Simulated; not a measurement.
# F6TlTi, PBEsol with spin-orbit coupling: a self-consistent calculation at fixed positions

Program: an electronic-structure code (development build), plane waves with its own PAW datasets. The cell is a known structure type with other elements put in, at an estimated volume. It was generated, and needn't be a real material.

## Input

Lengths are in Å, energies in eV and positions fractional. Keys for the starting density, mixing and convergence are left out.

```yaml
crystal:
  lattice:
    - [4.61076715, 0.0, 0.0]
    - [-0.54832984, 4.5780472, 0.0]
    - [-0.54832984, -0.61792617, 4.53615254]
  atoms:
    - { symbol: F, position: [0.272, 0.272, 0.861] }
    - { symbol: F, position: [0.861, 0.272, 0.272] }
    - { symbol: F, position: [0.272, 0.861, 0.272] }
    - { symbol: F, position: [0.728, 0.728, 0.139] }
    - { symbol: F, position: [0.728, 0.139, 0.728] }
    - { symbol: F, position: [0.139, 0.728, 0.728] }
    - { symbol: Tl, position: [0.5, 0.5, 0.5] }
    - { symbol: Ti, position: [0.0, 0.0, 0.0], spin: 1, spin_axis: [-0.11892, -0.13402, 0.98382] }
kpoints:
  mp_grid: { grid: [4, 4, 4], shift: [0.0, 0.0, 0.0] }
magnetization:
  noncollinear: true
  spin_orbit: true
scf:
  occupations: { method: fermi_dirac }
hamiltonian:
  pseudopotentials: { kind: paw_fr }
  xc: pbesol
basis:
  ecutwfc: 420
```

## Result

- Free energy: -18610.7199 eV per cell, -2326.3400 eV per atom (its zero depends on the PAW datasets)
- Energy extrapolated to zero smearing: -18610.6763 eV per cell
- Valence electrons: 67
- k-points at the start of the run: 36
- Spin: spinor wavefunctions, with every site's spin moment under 0.01 μB

Electrons near each atom are the smooth valence density's integral over a sphere (radii in Å: F 0.96, Tl 1.40, Ti 1.40). The spheres may overlap, only waves up to 11 Å⁻¹ are summed, and the values aren't ionic charges.

| Atom | Electrons |
|---|---|
| F 1 | 6.70 |
| F 2 | 6.70 |
| F 3 | 6.70 |
| F 4 | 6.70 |
| F 5 | 6.70 |
| F 6 | 6.70 |
| Tl 7 | 11.06 |
| Ti 8 | 12.27 |

Long-wave Fourier components of the smooth valence density, as its integral over the cell times exp(-iG·r), in electrons:

| h k l | d, Å | Re | Im |
|---|---|---|---|
| 0 1 0 | 4.536 | 4.31 | 0.00 |
| 0 0 1 | 4.536 | 4.31 | 0.00 |
| 1 0 0 | 4.536 | 4.31 | 0.00 |
| 0 1 -1 | 3.449 | 7.42 | 0.00 |
| 1 -1 0 | 3.449 | 7.42 | 0.00 |
| 1 0 -1 | 3.449 | 7.42 | 0.00 |
| 1 1 0 | 3.011 | 18.2 | 0.00 |
| 1 0 1 | 3.011 | 18.2 | 0.00 |
| 0 1 1 | 3.011 | 18.2 | 0.00 |
| 1 1 -1 | 2.745 | 9.40 | 0.00 |
| 1 -1 1 | 2.745 | 9.40 | 0.00 |
| 1 -1 -1 | 2.745 | 9.40 | 0.00 |
| 1 1 1 | 2.324 | -22.1 | 0.00 |
| 0 2 0 | 2.268 | -8.44 | 0.00 |

This state isn't known to be the ground state.
